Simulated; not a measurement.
# Mo4Fe8, PBE with spin-orbit coupling: a self-consistent calculation at fixed positions

Program: an electronic-structure code (development build), plane waves with its own PAW datasets. The cell is strained, with displaced atoms. It was generated, and needn't be a real material.

## Input

Lengths are in Å, energies in eV and positions fractional. Keys for the starting density, mixing and convergence are left out.

```yaml
crystal:
  lattice:
    - [4.655141, 0.06229, 0.014151]
    - [-2.273626, 3.977074, 0.048639]
    - [0.023516, 0.106914, 7.592324]
  atoms:
    - { symbol: Mo, position: [0.332362, 0.656246, 0.556409] }
    - { symbol: Mo, position: [0.705685, 0.361671, 0.084001] }
    - { symbol: Mo, position: [0.343421, 0.65933, 0.923681] }
    - { symbol: Mo, position: [0.680207, 0.336343, 0.436268] }
    - { symbol: Fe, position: [0.997634, 0.994762, 0.51488] }
    - { symbol: Fe, position: [0.973282, 0.002358, 0.988808] }
    - { symbol: Fe, position: [0.163637, 0.348123, 0.264139] }
    - { symbol: Fe, position: [0.81808, 0.161065, 0.739312] }
    - { symbol: Fe, position: [0.6736, 0.851636, 0.232652] }
    - { symbol: Fe, position: [0.824044, 0.647017, 0.739935] }
    - { symbol: Fe, position: [0.154847, 0.859894, 0.253383] }
    - { symbol: Fe, position: [0.358785, 0.174043, 0.759526] }
kpoints:
  mp_grid: { grid: [5, 5, 3], shift: [0.0, 0.5, 0.0] }
magnetization:
  noncollinear: true
  spin_orbit: true
scf:
  occupations: { method: fermi_dirac }
hamiltonian:
  pseudopotentials: { kind: paw_fr }
  xc: pbe
basis:
  ecutwfc: 420
```

## Result

- Free energy: -55673.2006 eV per cell, -4639.4334 eV per atom (its zero depends on the PAW datasets)
- Energy extrapolated to zero smearing: -55672.8980 eV per cell
- Valence electrons: 184
- k-points at the start of the run: 38
- Spin: spinor wavefunctions, with every site's spin moment under 0.01 μB

Electrons near each atom are the smooth valence density's integral over a sphere (radii in Å: Mo 1.40, Fe 1.40). The spheres may overlap, only waves up to 11 Å⁻¹ are summed, and the values aren't ionic charges.

| Atom | Electrons |
|---|---|
| Mo 1 | 12.84 |
| Mo 2 | 12.86 |
| Mo 3 | 12.77 |
| Mo 4 | 12.89 |
| Fe 5 | 16.65 |
| Fe 6 | 16.54 |
| Fe 7 | 16.56 |
| Fe 8 | 16.77 |
| Fe 9 | 16.61 |
| Fe 10 | 16.70 |
| Fe 11 | 16.56 |
| Fe 12 | 16.59 |

Long-wave Fourier components of the smooth valence density, as its integral over the cell times exp(-iG·r), in electrons:

| h k l | d, Å | Re | Im |
|---|---|---|---|
| 0 0 1 | 7.590 | -2.41 | 1.44 |
| 1 0 0 | 4.072 | 20.0 | 7.15 |
| 0 1 0 | 4.006 | 17.7 | -1.62 |
| 1 -1 0 | 3.978 | 17.8 | 1.98 |
| 0 0 2 | 3.795 | -27.0 | -2.22 |
| 1 0 1 | 3.617 | -10.7 | -1.05 |
| 0 1 1 | 3.584 | 9.87 | 0.97 |
| 1 0 -1 | 3.560 | 7.67 | 6.86 |
| 1 -1 -1 | 3.537 | -8.06 | 2.33 |
| 1 -1 1 | 3.511 | 10.7 | 2.60 |
| 0 1 -1 | 3.503 | -7.20 | 2.01 |
| 1 0 2 | 2.803 | 14.0 | -2.31 |
| 0 1 2 | 2.794 | 3.14 | 1.90 |
| 1 -1 -2 | 2.759 | 4.05 | 4.84 |

A later search on this cell and these settings reached a state 9.5 meV per atom lower, so the state above isn't the ground state.
